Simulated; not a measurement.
# Cr2S4Cu2, r2SCAN +U: a self-consistent calculation at fixed positions

Program: an electronic-structure code (development build), plane waves with its own PAW datasets. The cell is a known structure type with other elements put in, at an estimated volume. It was generated, and needn't be a real material.

## Input

Lengths are in Å, energies in eV and positions fractional. Keys for the starting density, mixing and convergence are left out.

```yaml
crystal:
  lattice:
    - [3.42569697, 0.0, 0.0]
    - [-1.71284849, 2.96674521, 0.0]
    - [-3.42569697, 1.97782946, 13.41142551]
  atoms:
    - { symbol: Cr, position: [0.0, 0.0, 0.0] }
    - { symbol: Cr, position: [0.0, 0.0, 0.5] }
    - { symbol: S, position: [0.73, 0.27, 0.095] }
    - { symbol: S, position: [0.73, 0.27, 0.595] }
    - { symbol: S, position: [0.274, 0.726, 0.411] }
    - { symbol: S, position: [0.274, 0.726, 0.911] }
    - { symbol: Cu, position: [0.155, 0.845, 0.2325] }
    - { symbol: Cu, position: [0.155, 0.845, 0.7325] }
kpoints:
  mp_grid: { grid: [6, 6, 2], shift: [0.0, 0.0, 0.5] }
magnetization:
  spin_polarized: true
scf:
  occupations: { method: methfessel_paxton, width: 0.2282 }
hamiltonian:
  pseudopotentials: { kind: paw }
  xc: r2scan
  hubbard:
    projectors: all-electron-ortho-atomic
    sites: [{ species: Cu, l: d, u_eff: 6.16 }]
basis:
  ecutwfc: 500
```

## Result

- Free energy: -23655.1931 eV per cell, -2956.8991 eV per atom (its zero depends on the PAW datasets)
- Energy extrapolated to zero smearing: -23655.1931 eV per cell
- Valence electrons: 90
- k-points at the start of the run: 36 (the crystal's symmetry wasn't imposed)
- Spin: collinear
- Total spin moment of the cell: about 0.0 μB

Electrons near each atom are the smooth valence density's integral over a sphere (radii in Å: Cr 1.40, S 1.32, Cu 1.40). The spheres may overlap, only waves up to 11 Å⁻¹ are summed, and the values aren't ionic charges. The spin moments are the program's own, from other spheres that don't overlap.

| Atom | Electrons | Spin moment, μB |
|---|---|---|
| Cr 1 | 13.72 | -2.62 |
| Cr 2 | 13.72 | 2.62 |
| S 3 | 5.53 | 0.02 |
| S 4 | 5.53 | -0.02 |
| S 5 | 5.57 | -0.05 |
| S 6 | 5.57 | 0.05 |
| Cu 7 | 18.14 | 0.00 |
| Cu 8 | 18.14 | 0.00 |

Long-wave Fourier components of the smooth valence density, as its integral over the cell times exp(-iG·r), in electrons:

| h k l | d, Å | Re | Im |
|---|---|---|---|
| 0 0 2 | 6.706 | -1.25 | -8.05 |
| 0 0 4 | 3.353 | 39.2 | 13.6 |
| 0 1 0 | 2.935 | 33.3 | 23.9 |
| 1 -1 -2 | 2.935 | 33.3 | 23.9 |
| 1 0 0 | 2.935 | 33.3 | -23.9 |
| 0 1 2 | 2.846 | -1.71 | -26.3 |
| 1 -1 0 | 2.846 | -1.71 | -26.3 |
| 1 0 -2 | 2.846 | -1.71 | 26.3 |
| 0 1 -2 | 2.555 | 3.36 | -18.2 |
| 1 -1 -4 | 2.555 | 3.36 | -18.2 |
| 1 0 2 | 2.555 | 3.36 | 18.2 |
| 0 1 4 | 2.388 | 15.8 | 26.0 |
| 1 -1 2 | 2.388 | 15.8 | 26.0 |
| 1 0 -4 | 2.388 | 15.8 | -26.0 |

This state isn't known to be the ground state.
